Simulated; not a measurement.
# PrB6, BLYP: a self-consistent calculation at fixed positions

Program: an electronic-structure code (development build), plane waves with its own PAW datasets. The cell is a slab in vacuum. It was generated, and needn't be a real material.

## Input

Lengths are in Å, energies in eV and positions fractional. Keys for the starting density, mixing and convergence are left out.

```yaml
crystal:
  lattice:
    - [4.196644, 0.0, 0.0]
    - [-0.011811, 4.082396, 0.0]
    - [0.0, 0.0, 11.176818]
  atoms:
    - { symbol: Pr, position: [0.974157, 0.009544, 0.132872] }
    - { symbol: B, position: [0.14953, 0.504177, 0.314126] }
    - { symbol: B, position: [0.766966, 0.477856, 0.315168] }
    - { symbol: B, position: [0.424926, 0.177567, 0.319061] }
    - { symbol: B, position: [0.501342, 0.812818, 0.30685] }
    - { symbol: B, position: [0.483726, 0.496705, 0.203028] }
    - { symbol: B, position: [0.497238, 0.555301, 0.041134] }
kpoints:
  mp_grid: { grid: [4, 5, 1], shift: [0.5, 0.0, 0.0] }
magnetization:
  spin_polarized: false
scf:
  occupations: { method: fermi_dirac }
  lower_state_search: "off"
hamiltonian:
  pseudopotentials: { kind: paw }
  xc: blyp
basis:
  ecutwfc: 420
```

## Result

- Free energy: -7888.3460 eV per cell, -1126.9066 eV per atom (its zero depends on the PAW datasets)
- Energy extrapolated to zero smearing: -7888.1385 eV per cell
- Valence electrons: 31
- k-points at the start of the run: 10
- Spin: not polarised

Electrons near each atom are the smooth valence density's integral over a sphere (radii in Å: Pr 1.40, B 1.15). The spheres may overlap, only waves up to 11 Å⁻¹ are summed, and the values aren't ionic charges.

| Atom | Electrons |
|---|---|
| Pr 1 | 10.34 |
| B 2 | 3.14 |
| B 3 | 3.26 |
| B 4 | 3.28 |
| B 5 | 3.34 |
| B 6 | 3.31 |
| B 7 | 2.37 |

Long-wave Fourier components of the smooth valence density, as its integral over the cell times exp(-iG·r), in electrons:

| h k l | d, Å | Re | Im |
|---|---|---|---|
| 0 0 1 | 11.177 | 7.17 | -22.7 |
| 0 0 2 | 5.588 | -7.61 | -5.32 |
| 1 0 0 | 4.197 | 1.42 | 0.57 |
| 0 1 0 | 4.082 | 1.69 | 0.05 |
| 1 0 1 | 3.929 | 3.64 | -0.23 |
| 1 0 -1 | 3.929 | 3.09 | 2.13 |
| 0 1 1 | 3.835 | 3.14 | -0.73 |
| 0 1 -1 | 3.835 | 3.83 | 1.91 |
| 0 0 3 | 3.726 | 0.65 | -1.63 |
| 1 0 2 | 3.356 | 1.91 | -5.67 |
| 1 0 -2 | 3.356 | -0.58 | 6.27 |
| 0 1 2 | 3.296 | 0.77 | -5.39 |
| 0 1 -2 | 3.296 | 0.55 | 6.51 |
| 1 -1 0 | 2.930 | 6.04 | 1.40 |

This state isn't known to be the ground state.
